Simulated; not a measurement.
# F6MnNb, r2SCAN +U with spin-orbit coupling: a self-consistent calculation at fixed positions

Program: an electronic-structure code (development build), plane waves with its own PAW datasets. The cell is a known structure type with other elements put in, at an estimated volume. It was generated, and needn't be a real material.

## Input

Lengths are in Å, energies in eV and positions fractional. Keys for the starting density, mixing and convergence are left out.

```yaml
crystal:
  lattice:
    - [5.463402, 0.0, 0.0]
    - [-2.731701, 4.731451, 0.0]
    - [-2.731701, 1.57715, 4.728145]
  atoms:
    - { symbol: F, position: [0.3454, 0.2543, 0.2598] }
    - { symbol: F, position: [0.7457, 0.8313, 0.2598] }
    - { symbol: F, position: [0.1687, 0.6546, 0.2598] }
    - { symbol: F, position: [0.6546, 0.7457, 0.7402] }
    - { symbol: F, position: [0.2543, 0.1687, 0.7402] }
    - { symbol: F, position: [0.8313, 0.3454, 0.7402] }
    - { symbol: Mn, position: [0.0, 0.0, 0.0], spin: 4.5, spin_axis: [-0.48062, 0.27748, 0.83187] }
    - { symbol: Nb, position: [0.5, 0.5, 0.5], spin: -1, spin_axis: [-0.48062, 0.27748, 0.83187] }
kpoints:
  mp_grid: { grid: [4, 4, 4], shift: [0.0, 0.0, 0.5] }
magnetization:
  noncollinear: true
  spin_orbit: true
scf:
  occupations: { method: fermi_dirac, width: 0.1256 }
hamiltonian:
  pseudopotentials: { kind: paw_fr }
  xc: r2scan
  hubbard:
    projectors: all-electron-ortho-atomic
    sites:
      - { species: Mn, l: d, u_eff: 3.34 }
      - { species: Nb, l: d, u_eff: 1.13 }
basis:
  ecutwfc: 500
```

## Result

- Free energy: -13325.6856 eV per cell, -1665.7107 eV per atom (its zero depends on the PAW datasets)
- Energy extrapolated to zero smearing: -13325.6804 eV per cell
- Valence electrons: 70
- k-points at the start of the run: 32
- Spin: spinor wavefunctions
- Total spin moment of the cell: about (-1.9, 1.1, 3.3) μB

Electrons near each atom are the smooth valence density's integral over a sphere (radii in Å: F 0.96, Mn 1.40, Nb 1.40). The spheres may overlap, only waves up to 11 Å⁻¹ are summed, and the values aren't ionic charges. The spin moments are the program's own, under a smooth weight round each atom that overlaps its neighbours', so an atom can show some of a neighbour's spin and they needn't add up to the total.

| Atom | Electrons | Spin moment (x, y, z), μB |
|---|---|---|
| F 1 | 6.79 | -0.05, 0.03, 0.09 |
| F 2 | 6.79 | -0.05, 0.03, 0.08 |
| F 3 | 6.79 | -0.03, 0.02, 0.05 |
| F 4 | 6.79 | -0.05, 0.03, 0.09 |
| F 5 | 6.79 | -0.05, 0.03, 0.08 |
| F 6 | 6.79 | -0.03, 0.02, 0.05 |
| Mn 7 | 14.13 | -2.10, 1.21, 3.64 |
| Nb 8 | 11.78 | 0.30, -0.17, -0.53 |

Eigenvalues of the Hubbard occupation matrices (spin and orbital together):

- Mn 7 3d: 0.02 0.02 0.02 0.06 0.06 0.99 0.99 1.00 1.00 1.00
- Nb 8 4d: 0.15 0.17 0.17 0.18 0.18 0.25 0.25 0.25 0.26 0.95

Long-wave Fourier components of the smooth valence density, as the integral over the cell of the density times exp(-iG·r), in electrons:

| h k l | d, Å | Re | Im |
|---|---|---|---|
| 0 0 1 | 4.728 | 0.70 | 0.00 |
| 0 1 0 | 4.488 | 1.89 | 0.00 |
| 1 0 0 | 4.488 | 1.91 | 0.00 |
| 1 -1 -1 | 4.488 | 1.85 | 0.00 |
| 0 1 1 | 3.936 | 28.5 | 0.00 |
| 1 0 -1 | 3.936 | 28.6 | 0.00 |
| 1 -1 0 | 3.936 | 28.4 | 0.00 |
| 0 1 -1 | 2.838 | 8.81 | 0.00 |
| 1 0 1 | 2.838 | 8.78 | 0.00 |
| 1 -1 -2 | 2.838 | 8.99 | 0.00 |
| 1 1 0 | 2.732 | 2.58 | 0.00 |
| 1 -2 -1 | 2.732 | 2.66 | 0.00 |
| 2 -1 -1 | 2.732 | 2.67 | 0.00 |
| 0 1 2 | 2.433 | 3.96 | 0.00 |

This state isn't known to be the ground state.
